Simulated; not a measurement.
# Ir3B2Sc, r2SCAN: a self-consistent calculation at fixed positions

Program: an electronic-structure code (development build), plane waves with its own PAW datasets. The cell is a known structure type with other elements put in, then strained and with its atoms displaced. It was generated, and needn't be a real material.

## Input

Lengths are in Å, energies in eV and positions fractional. Keys for the starting density, mixing and convergence are left out.

```yaml
crystal:
  lattice:
    - [2.59011, 4.647126, -0.225539]
    - [-2.695374, 4.707899, -0.052055]
    - [-0.096359, -0.089019, 2.928889]
  atoms:
    - { symbol: Ir, position: [0.459363, 0.508167, 0.556321] }
    - { symbol: Ir, position: [0.449192, 0.065988, 0.495305] }
    - { symbol: Ir, position: [0.994637, 0.445514, 0.480915] }
    - { symbol: B, position: [0.352965, 0.368738, 0.050027] }
    - { symbol: B, position: [0.640093, 0.647369, 0.994674] }
    - { symbol: Sc, position: [0.017963, 0.984039, 0.04123] }
kpoints:
  mp_grid: { grid: [4, 4, 6], shift: [0.0, 0.5, 0.0] }
magnetization:
  spin_polarized: false
scf:
  occupations: { method: fermi_dirac }
  lower_state_search: "off"
hamiltonian:
  pseudopotentials: { kind: paw }
  xc: r2scan
basis:
  ecutwfc: 500
```

## Result

- Free energy: -38298.8892 eV per cell, -6383.1482 eV per atom (its zero depends on the PAW datasets)
- Energy extrapolated to zero smearing: -38298.8497 eV per cell
- Valence electrons: 68
- k-points at the start of the run: 48
- Spin: not polarised

Electrons near each atom are the smooth valence density's integral over a sphere (radii in Å: Ir 1.40, B 1.15, Sc 1.40). The spheres may overlap, only waves up to 11 Å⁻¹ are summed, and the values aren't ionic charges.

| Atom | Electrons |
|---|---|
| Ir 1 | 17.25 |
| Ir 2 | 16.85 |
| Ir 3 | 16.76 |
| B 4 | 4.35 |
| B 5 | 3.37 |
| Sc 6 | 9.67 |

Long-wave Fourier components of the smooth valence density, as its integral over the cell times exp(-iG·r), in electrons:

| h k l | d, Å | Re | Im |
|---|---|---|---|
| 1 1 0 | 4.670 | -5.19 | -1.00 |
| 0 1 0 | 4.645 | -8.16 | -8.29 |
| 1 0 0 | 4.544 | -6.55 | -8.11 |
| 0 0 1 | 2.920 | -19.9 | -0.08 |
| 1 2 0 | 2.712 | -2.32 | 9.22 |
| 2 1 0 | 2.652 | 0.13 | -6.38 |
| 1 -1 0 | 2.638 | 1.20 | -1.66 |
| 1 0 -1 | 2.560 | 10.9 | 8.53 |
| 1 1 -1 | 2.547 | 13.7 | -2.16 |
| 0 1 1 | 2.504 | 10.8 | 2.90 |
| 0 1 -1 | 2.441 | 12.0 | 9.20 |
| 1 1 1 | 2.410 | 11.7 | 3.07 |
| 1 0 1 | 2.365 | 10.4 | -1.02 |
| 2 2 0 | 2.335 | 22.6 | 6.46 |

This state isn't known to be the ground state.
